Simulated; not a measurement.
# Cm2O4, PBEsol: a self-consistent calculation at fixed positions

Program: an electronic-structure code (development build), plane waves with its own PAW datasets. The cell is a known structure type with other elements put in, at an estimated volume. It was generated, and needn't be a real material.

## Input

Lengths are in Å, energies in eV and positions fractional. Keys for the starting density, mixing and convergence are left out.

```yaml
crystal:
  lattice:
    - [2.64809289, 2.64809289, 0.0]
    - [-2.64809289, 2.64809289, 0.0]
    - [0.0, 0.0, 5.29618578]
  atoms:
    - { symbol: Cm, position: [0.0, 0.0, 0.0], spin: 6.0 }
    - { symbol: Cm, position: [0.5, 0.5, 0.5], spin: 6.0 }
    - { symbol: O, position: [0.5, 0.0, 0.25] }
    - { symbol: O, position: [0.0, 0.5, 0.75] }
    - { symbol: O, position: [0.5, 0.0, 0.75] }
    - { symbol: O, position: [0.0, 0.5, 0.25] }
kpoints:
  mp_grid: { grid: [5, 5, 4], shift: [0.5, 0.5, 0.5] }
magnetization:
  spin_polarized: true
scf:
  occupations: { method: fermi_dirac }
hamiltonian:
  pseudopotentials: { kind: paw }
  xc: pbesol
basis:
  ecutwfc: 420
```

## Result

- Free energy: -34238.2724 eV per cell, -5706.3787 eV per atom (its zero depends on the PAW datasets)
- Energy extrapolated to zero smearing: -34238.2047 eV per cell
- Valence electrons: 60
- k-points at the start of the run: 12
- Spin: collinear
- Total spin moment of the cell: about 12.0 μB

Electrons near each atom are the smooth valence density's integral over a sphere (radii in Å: Cm 1.40, O 0.95). The spheres may overlap, only waves up to 11 Å⁻¹ are summed, and the values aren't ionic charges. The spin moments are the program's own, from other spheres that don't overlap.

| Atom | Electrons | Spin moment, μB |
|---|---|---|
| Cm 1 | 15.61 | 5.65 |
| Cm 2 | 15.61 | 5.65 |
| O 3 | 5.70 | -0.07 |
| O 4 | 5.70 | -0.07 |
| O 5 | 5.70 | -0.07 |
| O 6 | 5.70 | -0.07 |

Long-wave Fourier components of the smooth valence density, as its integral over the cell times exp(-iG·r), in electrons:

| h k l | d, Å | Re | Im |
|---|---|---|---|
| 0 1 1 | 3.058 | 19.5 | 0.00 |
| 0 1 -1 | 3.058 | 19.5 | 0.00 |
| 1 0 1 | 3.058 | 19.5 | 0.00 |
| 1 0 -1 | 3.058 | 19.5 | 0.00 |
| 0 0 2 | 2.648 | 0.09 | 0.00 |
| 1 1 0 | 2.648 | 0.10 | 0.00 |
| 1 -1 0 | 2.648 | 0.10 | 0.00 |
| 0 2 0 | 1.873 | 20.4 | 0.00 |
| 1 1 2 | 1.873 | 20.4 | 0.00 |
| 1 1 -2 | 1.873 | 20.4 | 0.00 |
| 1 -1 2 | 1.873 | 20.4 | 0.00 |
| 1 -1 -2 | 1.873 | 20.4 | 0.00 |
| 2 0 0 | 1.873 | 20.4 | 0.00 |
| 0 1 3 | 1.597 | 6.40 | 0.00 |

This state isn't known to be the ground state. An open f shell has many self-consistent states, and a run often ends in a higher one.
